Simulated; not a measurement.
# W2Te4, PBE with spin-orbit coupling: a self-consistent calculation at fixed positions

Program: an electronic-structure code (development build), plane waves with its own PAW datasets. The cell is a known structure type with other elements put in, at an estimated volume. It was generated, and needn't be a real material.

## Input

Lengths are in Å, energies in eV and positions fractional. Keys for the starting density, mixing and convergence are left out.

```yaml
crystal:
  lattice:
    - [1.770964, 3.067399, 0.0]
    - [-1.770964, 3.067399, 0.0]
    - [0.0, 0.0, 14.067844]
  atoms:
    - { symbol: W, position: [0.33333, 0.33334, 0.25], spin: 1, spin_axis: [0.0, 0.0, 1.0] }
    - { symbol: W, position: [0.66666, 0.66667, 0.75], spin: 1, spin_axis: [0.0, 0.0, 1.0] }
    - { symbol: Te, position: [0.33333, 0.33334, 0.621] }
    - { symbol: Te, position: [0.66666, 0.66667, 0.121] }
    - { symbol: Te, position: [0.33333, 0.33334, 0.879] }
    - { symbol: Te, position: [0.66667, 0.66667, 0.379] }
kpoints:
  mp_grid: { grid: [6, 6, 2], shift: [0.0, 0.0, 0.5] }
magnetization:
  noncollinear: true
  spin_orbit: true
scf:
  occupations: { method: gaussian, width: 0.011 }
hamiltonian:
  pseudopotentials: { kind: paw_fr }
  xc: pbe
basis:
  ecutwfc: 420
```

## Result

- Free energy: -48749.8779 eV per cell, -8124.9796 eV per atom (its zero depends on the PAW datasets)
- Energy extrapolated to zero smearing: -48749.8779 eV per cell
- Valence electrons: 92
- k-points at the start of the run: 7
- Spin: spinor wavefunctions, with every site's spin moment under 0.01 μB

Electrons near each atom are the smooth valence density's integral over a sphere (radii in Å: W 1.40, Te 1.40). The spheres may overlap, only waves up to 11 Å⁻¹ are summed, and the values aren't ionic charges.

| Atom | Electrons |
|---|---|
| W 1 | 12.39 |
| W 2 | 12.39 |
| Te 3 | 14.24 |
| Te 4 | 14.24 |
| Te 5 | 14.24 |
| Te 6 | 14.24 |

Long-wave Fourier components of the smooth valence density, as its integral over the cell times exp(-iG·r), in electrons:

| h k l | d, Å | Re | Im |
|---|---|---|---|
| 0 0 2 | 7.034 | -21.7 | 0.00 |
| 0 0 4 | 3.517 | -25.1 | 0.00 |
| 0 1 0 | 3.067 | -26.7 | 0.00 |
| 1 0 0 | 3.067 | -26.7 | 0.00 |
| 1 1 0 | 3.067 | -26.7 | 0.00 |
| 0 1 1 | 2.997 | 9.72 | 0.00 |
| 0 1 -1 | 2.997 | -9.72 | 0.00 |
| 1 0 1 | 2.997 | 9.72 | 0.00 |
| 1 0 -1 | 2.997 | -9.72 | 0.00 |
| 1 1 1 | 2.997 | -9.72 | 0.00 |
| 1 1 -1 | 2.997 | 9.72 | 0.00 |
| 0 1 2 | 2.812 | 5.78 | 0.00 |
| 0 1 -2 | 2.812 | 5.78 | 0.00 |
| 1 0 2 | 2.812 | 5.78 | 0.00 |

This state isn't known to be the ground state.
